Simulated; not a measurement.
# Se2LuCs, r2SCAN with spin-orbit coupling: a self-consistent calculation at fixed positions

Program: an electronic-structure code (development build), plane waves with its own PAW datasets. The cell is a known structure type with other elements put in, at an estimated volume. It was generated, and needn't be a real material.

## Input

Lengths are in Å, energies in eV and positions fractional. Keys for the starting density, mixing and convergence are left out.

```yaml
crystal:
  lattice:
    - [4.175077, 0.0, 0.0]
    - [-2.087539, 3.615728, 0.0]
    - [0.0, -2.410482, 7.958399]
  atoms:
    - { symbol: Se, position: [0.23179, 0.46358, 0.69537] }
    - { symbol: Se, position: [0.76821, 0.53642, 0.30463] }
    - { symbol: Lu, position: [0.5, 0.0, 0.5] }
    - { symbol: Cs, position: [0.0, 0.0, 0.0] }
kpoints:
  mp_grid: { grid: [5, 5, 3], shift: [0.0, 0.0, 0.0] }
magnetization:
  noncollinear: true
  spin_orbit: true
scf:
  occupations: { method: fermi_dirac }
hamiltonian:
  pseudopotentials: { kind: paw_fr }
  xc: r2scan
basis:
  ecutwfc: 500
```

## Result

- Free energy: -31349.3241 eV per cell, -7837.3310 eV per atom (its zero depends on the PAW datasets)
- Energy extrapolated to zero smearing: -31349.3241 eV per cell
- Valence electrons: 66
- k-points at the start of the run: 24
- Spin: spinor wavefunctions, with every site's spin moment under 0.01 μB

Electrons near each atom are the smooth valence density's integral over a sphere (radii in Å: Se 1.40, Lu 1.40, Cs 1.40). The spheres may overlap, only waves up to 11 Å⁻¹ are summed, and the values aren't ionic charges.

| Atom | Electrons |
|---|---|
| Se 1 | 15.17 |
| Se 2 | 15.17 |
| Lu 3 | 22.72 |
| Cs 4 | 6.69 |

Long-wave Fourier components of the smooth valence density, as the integral over the cell of the density times exp(-iG·r), in electrons:

| h k l | d, Å | Re | Im |
|---|---|---|---|
| 0 0 1 | 7.958 | -26.0 | 0.00 |
| 0 0 2 | 3.979 | 4.37 | 0.00 |
| 0 1 -1 | 3.575 | -11.9 | 0.00 |
| 1 0 0 | 3.575 | -11.9 | 0.00 |
| 1 -1 0 | 3.575 | -11.9 | 0.00 |
| 0 1 0 | 3.461 | -0.99 | 0.00 |
| 1 -1 1 | 3.461 | -0.99 | 0.00 |
| 1 0 -1 | 3.461 | -0.99 | 0.00 |
| 1 0 1 | 3.093 | 40.7 | 0.00 |
| 1 -1 -1 | 3.093 | 40.7 | 0.00 |
| 0 1 -2 | 3.093 | 40.7 | 0.00 |
| 0 1 1 | 2.883 | -2.47 | 0.00 |
| 1 -1 2 | 2.883 | -2.47 | 0.00 |
| 1 0 -2 | 2.883 | -2.47 | 0.00 |

This state isn't known to be the ground state.
